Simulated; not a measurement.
# O2Rb2Pb, HSE06: a self-consistent calculation at fixed positions

Program: an electronic-structure code (development build), plane waves with its own PAW datasets. The cell is a known structure type with other elements put in, at an estimated volume. It was generated, and needn't be a real material.

## Input

Lengths are in Å, energies in eV and positions fractional. Keys for the starting density, mixing and convergence are left out.

```yaml
crystal:
  lattice:
    - [0.0, 4.163611, 0.0]
    - [4.163611, 0.0, 0.0]
    - [2.081805, 2.081805, -7.152741]
  atoms:
    - { symbol: O, position: [0.138, 0.138, 0.724] }
    - { symbol: O, position: [0.862, 0.862, 0.276] }
    - { symbol: Rb, position: [0.338, 0.338, 0.324] }
    - { symbol: Rb, position: [0.662, 0.662, 0.676] }
    - { symbol: Pb, position: [0.0, 0.0, 0.0] }
kpoints:
  mp_grid: { grid: [3, 3, 2], shift: [0, 0, 0] }
magnetization:
  spin_polarized: false
scf:
  occupations: { method: fermi_dirac }
hamiltonian:
  pseudopotentials: { kind: paw }
  xc: hse06
basis:
  ecutwfc: 420
```

## Result

The hybrid ran on the mesh above. Its free energy and density were then corrected to a 5×5×3 mesh, by adding the change that a PBE run showed between the two meshes.

- Free energy: -19582.1354 eV per cell, -3916.4271 eV per atom (its zero depends on the PAW datasets)
- Valence electrons: 44
- k-points at the start of the run: 8
- Spin: not polarised

Electrons near each atom are the smooth valence density's integral over a sphere (radii in Å: O 0.95, Rb 1.40, Pb 1.40). The spheres may overlap, only waves up to 11 Å⁻¹ are summed, and the values aren't ionic charges.

| Atom | Electrons |
|---|---|
| O 1 | 5.63 |
| O 2 | 5.63 |
| Rb 3 | 7.49 |
| Rb 4 | 7.49 |
| Pb 5 | 12.28 |

Long-wave Fourier components of the smooth valence density, as its integral over the cell times exp(-iG·r), in electrons:

| h k l | d, Å | Re | Im |
|---|---|---|---|
| 0 0 1 | 7.153 | 3.48 | 0.00 |
| 0 1 0 | 3.998 | 10.4 | 0.00 |
| 0 1 1 | 3.998 | 10.4 | 0.00 |
| 1 0 0 | 3.998 | 10.4 | 0.00 |
| 1 0 1 | 3.998 | 10.4 | 0.00 |
| 0 0 2 | 3.576 | -7.07 | 0.00 |
| 0 1 2 | 3.136 | 8.45 | 0.00 |
| 0 1 -1 | 3.136 | 8.45 | 0.00 |
| 1 0 2 | 3.136 | 8.45 | 0.00 |
| 1 0 -1 | 3.136 | 8.45 | 0.00 |
| 1 1 1 | 2.944 | 24.5 | 0.00 |
| 1 -1 0 | 2.944 | 24.5 | 0.00 |
| 1 1 2 | 2.723 | 2.02 | 0.00 |
| 1 -1 1 | 2.723 | 2.02 | 0.00 |

This state isn't known to be the ground state.
